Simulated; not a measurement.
# Sr2F8Cu2, r2SCAN +U: a self-consistent calculation at fixed positions

Program: an electronic-structure code (development build), plane waves with its own PAW datasets. The cell is strained, with displaced atoms. It was generated, and needn't be a real material.

## Input

Lengths are in Å, energies in eV and positions fractional. Keys for the starting density, mixing and convergence are left out.

```yaml
crystal:
  lattice:
    - [-0.032238, 5.675551, 0.06856]
    - [5.599222, -0.032238, -0.016469]
    - [2.799065, 2.756826, -5.282557]
  atoms:
    - { symbol: Sr, position: [0.262783, 0.244284, 0.501422] }
    - { symbol: Sr, position: [0.750101, 0.764192, 0.488686] }
    - { symbol: F, position: [0.785971, 0.27894, 0.760106] }
    - { symbol: F, position: [0.287092, 0.448529, 0.753728] }
    - { symbol: F, position: [0.469098, 0.957263, 0.752201] }
    - { symbol: F, position: [0.973095, 0.796258, 0.746831] }
    - { symbol: F, position: [0.713897, 0.5207, 0.251725] }
    - { symbol: F, position: [0.217443, 0.707536, 0.26128] }
    - { symbol: F, position: [0.040412, 0.209001, 0.244387] }
    - { symbol: F, position: [0.55169, 0.043763, 0.243739] }
    - { symbol: Cu, position: [0.499932, 0.006262, 0.003941] }
    - { symbol: Cu, position: [0.027756, 0.523868, 0.980202] }
kpoints:
  mp_grid: { grid: [4, 4, 4], shift: [0.5, 0.0, 0.0] }
magnetization:
  spin_polarized: false
scf:
  occupations: { method: fermi_dirac }
  lower_state_search: "off"
hamiltonian:
  pseudopotentials: { kind: paw }
  xc: r2scan
  hubbard:
    projectors: all-electron-ortho-atomic
    sites: [{ species: Cu, l: d, u: 7.04, j: 0.95 }]
basis:
  ecutwfc: 500
```

## Result

- Free energy: -26859.4972 eV per cell, -2238.2914 eV per atom (its zero depends on the PAW datasets)
- Energy extrapolated to zero smearing: -26859.3704 eV per cell
- Valence electrons: 114
- k-points at the start of the run: 32
- Spin: not polarised

Electrons near each atom are the smooth valence density's integral over a sphere (radii in Å: Sr 1.40, F 0.96, Cu 1.40). The spheres may overlap, only waves up to 11 Å⁻¹ are summed, and the values aren't ionic charges.

| Atom | Electrons |
|---|---|
| Sr 1 | 8.04 |
| Sr 2 | 8.02 |
| F 3 | 6.75 |
| F 4 | 6.76 |
| F 5 | 6.75 |
| F 6 | 6.78 |
| F 7 | 6.73 |
| F 8 | 6.73 |
| F 9 | 6.74 |
| F 10 | 6.77 |
| Cu 11 | 19.48 |
| Cu 12 | 19.36 |

Eigenvalues of the Hubbard occupation matrices (for one spin):

- Cu 11 3d: 0.70 0.98 1.00 1.00 1.00
- Cu 12 3d: 0.72 0.98 1.00 1.00 1.00

Long-wave Fourier components of the smooth valence density, as the integral over the cell of the density times exp(-iG·r), in electrons:

| h k l | d, Å | Re | Im |
|---|---|---|---|
| 0 0 1 | 5.307 | 19.8 | 1.21 |
| 1 0 0 | 5.055 | -0.82 | -2.64 |
| 0 1 1 | 4.964 | -0.48 | -0.88 |
| 1 0 1 | 4.954 | 1.45 | 0.18 |
| 0 1 0 | 4.941 | 1.56 | 0.35 |
| 1 -1 0 | 4.008 | -33.3 | 0.32 |
| 1 1 1 | 3.963 | -32.9 | 2.65 |
| 1 -1 -1 | 3.232 | -39.7 | 1.42 |
| 1 1 0 | 3.195 | -37.6 | 6.89 |
| 1 -1 1 | 3.166 | -39.6 | -0.66 |
| 1 1 2 | 3.156 | -40.5 | 3.09 |
| 1 0 -1 | 3.035 | -1.36 | -4.10 |
| 0 1 2 | 2.999 | -0.95 | -2.63 |
| 0 1 -1 | 2.983 | 0.23 | 1.77 |

This state isn't known to be the ground state.
